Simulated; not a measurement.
# As2Se2Pr2, a composed functional: a self-consistent calculation at fixed positions

Program: an electronic-structure code (development build), plane waves with its own PAW datasets. The cell is a known structure type with other elements put in, at an estimated volume. It was generated, and needn't be a real material.

## Input

Lengths are in Å, energies in eV and positions fractional. Keys for the starting density, mixing and convergence are left out.

```yaml
crystal:
  lattice:
    - [4.117042, 0.0, 0.0]
    - [0.0, 4.117042, 0.0]
    - [0.0, 0.0, 8.65706]
  atoms:
    - { symbol: As, position: [0.0, 0.0, 0.0] }
    - { symbol: As, position: [0.5, 0.5, 0.0] }
    - { symbol: Se, position: [0.5, 0.0, 0.6315] }
    - { symbol: Se, position: [0.0, 0.5, 0.3685] }
    - { symbol: Pr, position: [0.5, 0.0, 0.2696] }
    - { symbol: Pr, position: [0.0, 0.5, 0.7304] }
kpoints:
  mp_grid: { grid: [5, 5, 2], shift: [0.5, 0.5, 0.5] }
magnetization:
  spin_polarized: false
scf:
  occupations: { method: fermi_dirac }
  lower_state_search: standard
hamiltonian:
  pseudopotentials: { kind: paw }
  xc: { exchange: r2scan, correlation: pbesol }
basis:
  ecutwfc: 500
```

## Result

- Free energy: -34634.1545 eV per cell, -5772.3591 eV per atom (its zero depends on the PAW datasets)
- Energy extrapolated to zero smearing: -34633.9110 eV per cell
- Valence electrons: 88
- k-points at the start of the run: 6
- Spin: not polarised

Electrons near each atom are the smooth valence density's integral over a sphere (radii in Å: As 1.40, Se 1.40, Pr 1.40). The spheres may overlap, only waves up to 11 Å⁻¹ are summed, and the values aren't ionic charges.

| Atom | Electrons |
|---|---|
| As 1 | 13.97 |
| As 2 | 13.97 |
| Se 3 | 15.13 |
| Se 4 | 15.13 |
| Pr 5 | 10.32 |
| Pr 6 | 10.32 |

Long-wave Fourier components of the smooth valence density, as its integral over the cell times exp(-iG·r), in electrons:

| h k l | d, Å | Re | Im |
|---|---|---|---|
| 0 0 1 | 8.657 | 4.95 | 0.00 |
| 0 0 2 | 4.329 | 6.13 | 0.00 |
| 0 1 1 | 3.718 | 0.00 | 3.98 |
| 0 1 -1 | 3.718 | 0.00 | -3.98 |
| 1 0 1 | 3.718 | 0.00 | -3.98 |
| 1 0 -1 | 3.718 | 0.00 | 3.98 |
| 0 1 2 | 2.983 | 0.00 | -19.1 |
| 0 1 -2 | 2.983 | 0.00 | 19.1 |
| 1 0 2 | 2.983 | 0.00 | 19.1 |
| 1 0 -2 | 2.983 | 0.00 | -19.1 |
| 1 1 0 | 2.911 | -12.2 | 0.00 |
| 1 -1 0 | 2.911 | -12.2 | 0.00 |
| 0 0 3 | 2.886 | 39.8 | 0.00 |
| 1 1 1 | 2.759 | 34.2 | 0.00 |

This state isn't known to be the ground state.
